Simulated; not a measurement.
# Fe2C2O6, CAM-B3LYP: a self-consistent calculation at fixed positions

Program: an electronic-structure code (development build), plane waves with its own PAW datasets. The cell is strained, with displaced atoms. It was generated, and needn't be a real material.

## Input

Lengths are in Å, energies in eV and positions fractional. Keys for the starting density, mixing and convergence are left out.

```yaml
crystal:
  lattice:
    - [2.276122, 3.896532, -0.015435]
    - [-2.270613, 3.893352, -0.026894]
    - [-2.261072, 1.272457, 4.500342]
  atoms:
    - { symbol: Fe, position: [0.006638, 0.991842, 0.982381] }
    - { symbol: Fe, position: [0.506, 0.998129, 0.536698] }
    - { symbol: C, position: [0.208979, 0.537814, 0.737202] }
    - { symbol: C, position: [0.770486, 0.479976, 0.264107] }
    - { symbol: O, position: [0.538155, 0.210744, 0.74809] }
    - { symbol: O, position: [0.245102, 0.783797, 0.750395] }
    - { symbol: O, position: [0.967634, 0.521575, 0.743308] }
    - { symbol: O, position: [0.450374, 0.783864, 0.258474] }
    - { symbol: O, position: [0.748244, 0.218564, 0.235625] }
    - { symbol: O, position: [0.034014, 0.513167, 0.241158] }
kpoints:
  mp_grid: { grid: [3, 3, 3], shift: [0, 0, 0] }
magnetization:
  spin_polarized: false
scf:
  occupations: { method: methfessel_paxton, width: 0.1644 }
hamiltonian:
  pseudopotentials: { kind: paw }
  xc: cam_b3lyp
total_charge: 1
basis:
  ecutwfc: 420
```

## Result

The hybrid ran on the mesh above. Its free energy and density were then corrected to a 5×5×4 mesh, by adding the change that a BLYP run showed between the two meshes.

- Free energy: -12896.8632 eV per cell, -1289.6863 eV per atom (its zero depends on the PAW datasets)
- Valence electrons: 75
- k-points at the start of the run: 14
- Spin: not polarised

Electrons near each atom are the smooth valence density's integral over a sphere (radii in Å: Fe 1.40, C 1.06, O 0.95). The spheres may overlap, only waves up to 11 Å⁻¹ are summed, and the values aren't ionic charges.

| Atom | Electrons |
|---|---|
| Fe 1 | 16.29 |
| Fe 2 | 16.33 |
| C 3 | 6.34 |
| C 4 | 5.47 |
| O 5 | 5.86 |
| O 6 | 6.16 |
| O 7 | 6.27 |
| O 8 | 5.83 |
| O 9 | 5.96 |
| O 10 | 6.03 |

Long-wave Fourier components of the smooth valence density, as its integral over the cell times exp(-iG·r), in electrons:

| h k l | d, Å | Re | Im |
|---|---|---|---|
| 0 0 1 | 4.513 | 0.05 | 4.48 |
| 1 0 0 | 3.772 | 1.15 | -0.40 |
| 0 1 1 | 3.759 | -0.69 | 4.41 |
| 1 1 0 | 3.754 | 0.48 | 1.74 |
| 0 1 0 | 3.410 | 14.4 | 2.09 |
| 1 0 -1 | 3.400 | 14.7 | 0.44 |
| 1 1 1 | 3.360 | 13.5 | -1.89 |
| 1 1 -1 | 2.569 | 28.8 | 1.94 |
| 1 0 1 | 2.563 | 27.6 | -1.37 |
| 0 1 2 | 2.551 | 25.5 | -2.14 |
| 1 -1 -1 | 2.273 | 11.4 | -0.08 |
| 0 0 2 | 2.256 | -6.20 | -3.15 |
| 2 1 0 | 2.256 | 11.2 | -0.14 |
| 1 2 1 | 2.253 | 12.0 | -0.96 |

This state isn't known to be the ground state.
